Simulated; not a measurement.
# FeO3Ba, a composed functional: a self-consistent calculation at fixed positions

Program: an electronic-structure code (development build), plane waves with its own PAW datasets. The cell is strained, with displaced atoms. It was generated, and needn't be a real material.

## Input

Lengths are in Å, energies in eV and positions fractional. Keys for the starting density, mixing and convergence are left out.

```yaml
crystal:
  lattice:
    - [3.940961, 0.061752, 0.036395]
    - [0.061752, 4.017414, 0.028935]
    - [0.036395, 0.028935, 4.00977]
  atoms:
    - { symbol: Fe, position: [0.494053, 0.477521, 0.509006], spin: 4.0 }
    - { symbol: O, position: [0.500717, 0.474298, 0.977325] }
    - { symbol: O, position: [0.013975, 0.483081, 0.468573] }
    - { symbol: O, position: [0.539287, 0.026623, 0.473112] }
    - { symbol: Ba, position: [0.943379, 0.966135, 0.999502] }
kpoints:
  mp_grid: { grid: [3, 3, 3], shift: [0, 0, 0] }
magnetization:
  spin_polarized: true
scf:
  occupations: { method: fermi_dirac }
hamiltonian:
  pseudopotentials: { kind: paw }
  xc:
    exchange: pbe
    correlation: pbe
    exx: { coeff: 0.363, omega: 0.267 }
basis:
  ecutwfc: 420
```

## Result

The hybrid ran on the mesh above. Its free energy and density were then corrected to a 5×5×5 mesh, by adding the change that a PBE run showed between the two meshes.

- Free energy: -12138.3492 eV per cell, -2427.6698 eV per atom (its zero depends on the PAW datasets)
- Valence electrons: 44
- k-points at the start of the run: 14
- Spin: collinear
- Total spin moment of the cell: about 4.0 μB

Electrons near each atom are the smooth valence density's integral over a sphere (radii in Å: Fe 1.40, O 0.95, Ba 1.40). The spheres may overlap, only waves up to 11 Å⁻¹ are summed, and the values aren't ionic charges. The spin moments are the program's own, from other spheres that don't overlap.

| Atom | Electrons | Spin moment, μB |
|---|---|---|
| Fe 1 | 16.10 | 3.62 |
| O 2 | 5.70 | -0.02 |
| O 3 | 5.69 | -0.03 |
| O 4 | 5.72 | 0.00 |
| Ba 5 | 7.46 | 0.01 |

Long-wave Fourier components of the smooth valence density, as the integral over the cell of the density times exp(-iG·r), in electrons:

| h k l | d, Å | Re | Im |
|---|---|---|---|
| 0 1 0 | 4.016 | -12.5 | -2.95 |
| 0 0 1 | 4.009 | -12.4 | -0.40 |
| 1 0 0 | 3.939 | -12.7 | 2.16 |
| 0 1 1 | 2.857 | 9.35 | 1.58 |
| 1 1 0 | 2.856 | 9.13 | 6.02 |
| 1 0 1 | 2.835 | 9.26 | -0.56 |
| 0 1 -1 | 2.817 | 9.29 | 3.74 |
| 1 0 -1 | 2.785 | 8.88 | 2.16 |
| 1 -1 0 | 2.770 | 9.12 | -0.24 |
| 1 1 1 | 2.352 | 2.93 | 0.84 |
| 1 1 -1 | 2.301 | 2.60 | -3.88 |
| 1 -1 1 | 2.282 | 3.27 | 2.01 |
| 1 -1 -1 | 2.276 | 2.60 | -2.67 |
| 0 2 0 | 2.008 | 17.6 | 3.27 |

This state isn't known to be the ground state. The atoms' spin moments are those before the correction to the finer mesh. A hybrid can settle in a wrong state on a partly filled d or f shell, so these values are doubtful.
